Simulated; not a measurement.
# SnTl2Ge2S6, r2SCAN with spin-orbit coupling: a self-consistent calculation at fixed positions

Program: an electronic-structure code (development build), plane waves with its own PAW datasets. The cell is a known structure type with other elements put in, then strained and with its atoms displaced. It was generated, and needn't be a real material.

## Input

Lengths are in Å, energies in eV and positions fractional. Keys for the starting density, mixing and convergence are left out.

```yaml
crystal:
  lattice:
    - [6.414003, 0.032739, 0.11798]
    - [-3.178649, 5.610323, -0.038197]
    - [0.126529, 0.025749, 6.908304]
  atoms:
    - { symbol: Sn, position: [0.996569, 0.009459, 0.002297] }
    - { symbol: Tl, position: [0.342389, 0.680628, 0.39011] }
    - { symbol: Tl, position: [0.669216, 0.337415, 0.638405] }
    - { symbol: Ge, position: [0.328567, 0.681774, 0.927755] }
    - { symbol: Ge, position: [0.666492, 0.342245, 0.074748] }
    - { symbol: S, position: [0.190075, 0.328551, 0.773017] }
    - { symbol: S, position: [0.676778, 0.880564, 0.77044] }
    - { symbol: S, position: [0.168673, 0.804227, 0.765952] }
    - { symbol: S, position: [0.810603, 0.652092, 0.254642] }
    - { symbol: S, position: [0.340241, 0.132639, 0.243326] }
    - { symbol: S, position: [0.876975, 0.200473, 0.221041] }
kpoints:
  mp_grid: { grid: [3, 3, 3], shift: [0.0, 0.0, 0.5] }
magnetization:
  noncollinear: true
  spin_orbit: true
scf:
  occupations: { method: cold, width: 0.1126 }
hamiltonian:
  pseudopotentials: { kind: paw_fr }
  xc: r2scan
basis:
  ecutwfc: 500
```

## Result

- Free energy: -42914.2685 eV per cell, -3901.2971 eV per atom (its zero depends on the PAW datasets)
- Energy extrapolated to zero smearing: -42914.2716 eV per cell
- Valence electrons: 104
- k-points at the start of the run: 14
- Spin: spinor wavefunctions, with every site's spin moment under 0.01 μB

Electrons near each atom are the smooth valence density's integral over a sphere (radii in Å: Sn 1.40, Tl 1.40, Ge 1.40, S 1.32). The spheres may overlap, only waves up to 11 Å⁻¹ are summed, and the values aren't ionic charges.

| Atom | Electrons |
|---|---|
| Sn 1 | 12.48 |
| Tl 2 | 11.16 |
| Tl 3 | 11.15 |
| Ge 4 | 13.57 |
| Ge 5 | 13.38 |
| S 6 | 5.42 |
| S 7 | 5.42 |
| S 8 | 5.65 |
| S 9 | 5.39 |
| S 10 | 5.40 |
| S 11 | 5.49 |

Long-wave Fourier components of the smooth valence density, as its integral over the cell times exp(-iG·r), in electrons:

| h k l | d, Å | Re | Im |
|---|---|---|---|
| 0 0 1 | 6.905 | 22.1 | 1.03 |
| 0 1 0 | 5.626 | -5.53 | 0.10 |
| 1 0 0 | 5.594 | -6.73 | -0.13 |
| 1 -1 0 | 5.546 | -9.08 | -0.15 |
| 1 0 1 | 4.424 | 12.4 | -0.09 |
| 1 -1 1 | 4.385 | 1.27 | -1.35 |
| 0 1 1 | 4.377 | 3.50 | -1.75 |
| 0 1 -1 | 4.346 | 11.2 | -2.04 |
| 1 0 -1 | 4.273 | 3.34 | 1.20 |
| 1 -1 -1 | 4.266 | 11.0 | 1.91 |
| 0 0 2 | 3.452 | 2.56 | 0.71 |
| 1 1 0 | 3.252 | 37.4 | -3.60 |
| 1 -2 0 | 3.224 | 36.5 | 7.23 |
| 2 -1 0 | 3.205 | 37.2 | 4.39 |

This state isn't known to be the ground state.
